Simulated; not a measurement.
# Ni12Lu4, r2SCAN: a self-consistent calculation at fixed positions

Program: an electronic-structure code (development build), plane waves with its own PAW datasets. The cell is a known structure type with other elements put in, then strained and with its atoms displaced. It was generated, and needn't be a real material.

## Input

Lengths are in Å, energies in eV and positions fractional. Keys for the starting density, mixing and convergence are left out.

```yaml
crystal:
  lattice:
    - [5.308172, 0.012407, -0.0614]
    - [-2.643341, 4.550144, 0.017492]
    - [-0.100315, -0.024918, 8.582403]
  atoms:
    - { symbol: Ni, position: [0.499237, 0.990948, 0.999936] }
    - { symbol: Ni, position: [0.50623, 0.502342, 0.500234] }
    - { symbol: Ni, position: [0.990811, 0.499566, 0.001974] }
    - { symbol: Ni, position: [0.508337, 0.013294, 0.500692] }
    - { symbol: Ni, position: [0.493706, 0.492037, 0.991402] }
    - { symbol: Ni, position: [0.995001, 0.49466, 0.490606] }
    - { symbol: Lu, position: [0.350997, 0.682865, 0.25258] }
    - { symbol: Lu, position: [0.654384, 0.323881, 0.747144] }
    - { symbol: Lu, position: [0.002889, 0.01883, 0.99845] }
    - { symbol: Lu, position: [0.997257, 0.014107, 0.492795] }
    - { symbol: Ni, position: [0.833783, 0.686001, 0.242694] }
    - { symbol: Ni, position: [0.160789, 0.833112, 0.74374] }
    - { symbol: Ni, position: [0.341717, 0.177006, 0.234923] }
    - { symbol: Ni, position: [0.159859, 0.316962, 0.750477] }
    - { symbol: Ni, position: [0.827551, 0.149107, 0.247715] }
    - { symbol: Ni, position: [0.66841, 0.822266, 0.758868] }
kpoints:
  mp_grid: { grid: [4, 4, 2], shift: [0.0, 0.0, 0.5] }
magnetization:
  spin_polarized: false
scf:
  occupations: { method: fermi_dirac, width: 0.0593 }
  lower_state_search: "off"
hamiltonian:
  pseudopotentials: { kind: paw }
  xc: r2scan
basis:
  ecutwfc: 500
```

## Result

- Free energy: -129121.2198 eV per cell, -8070.0762 eV per atom (its zero depends on the PAW datasets)
- Energy extrapolated to zero smearing: -129121.1015 eV per cell
- Valence electrons: 316
- k-points at the start of the run: 16
- Spin: not polarised

Electrons near each atom are the smooth valence density's integral over a sphere (radii in Å: Ni 1.38, Lu 1.40). The spheres may overlap, only waves up to 11 Å⁻¹ are summed, and the values aren't ionic charges.

| Atom | Electrons |
|---|---|
| Ni 1 | 17.91 |
| Ni 2 | 17.87 |
| Ni 3 | 17.83 |
| Ni 4 | 17.89 |
| Ni 5 | 17.92 |
| Ni 6 | 17.84 |
| Lu 7 | 23.42 |
| Lu 8 | 23.42 |
| Lu 9 | 23.51 |
| Lu 10 | 23.42 |
| Ni 11 | 17.90 |
| Ni 12 | 17.82 |
| Ni 13 | 17.89 |
| Ni 14 | 17.91 |
| Ni 15 | 17.98 |
| Ni 16 | 17.88 |

Long-wave Fourier components of the smooth valence density, as its integral over the cell times exp(-iG·r), in electrons:

| h k l | d, Å | Re | Im |
|---|---|---|---|
| 0 0 1 | 8.581 | 2.24 | -0.98 |
| 1 0 0 | 4.595 | 1.81 | 3.99 |
| 1 -1 0 | 4.577 | 10.5 | 3.39 |
| 0 1 0 | 4.556 | 10.5 | -4.38 |
| 0 0 2 | 4.290 | 0.25 | 0.93 |
| 1 0 -1 | 4.090 | 5.30 | -1.76 |
| 1 -1 -1 | 4.067 | -9.27 | -0.78 |
| 0 1 -1 | 4.034 | -10.2 | 3.35 |
| 0 1 1 | 4.015 | 11.8 | -2.48 |
| 1 0 1 | 4.013 | -6.43 | -1.48 |
| 1 -1 1 | 4.010 | 13.6 | 1.16 |
| 1 0 -2 | 3.173 | 15.9 | -1.07 |
| 1 -1 -2 | 3.157 | 12.8 | 0.62 |
| 0 1 -2 | 3.132 | 8.89 | -4.70 |

This state isn't known to be the ground state.
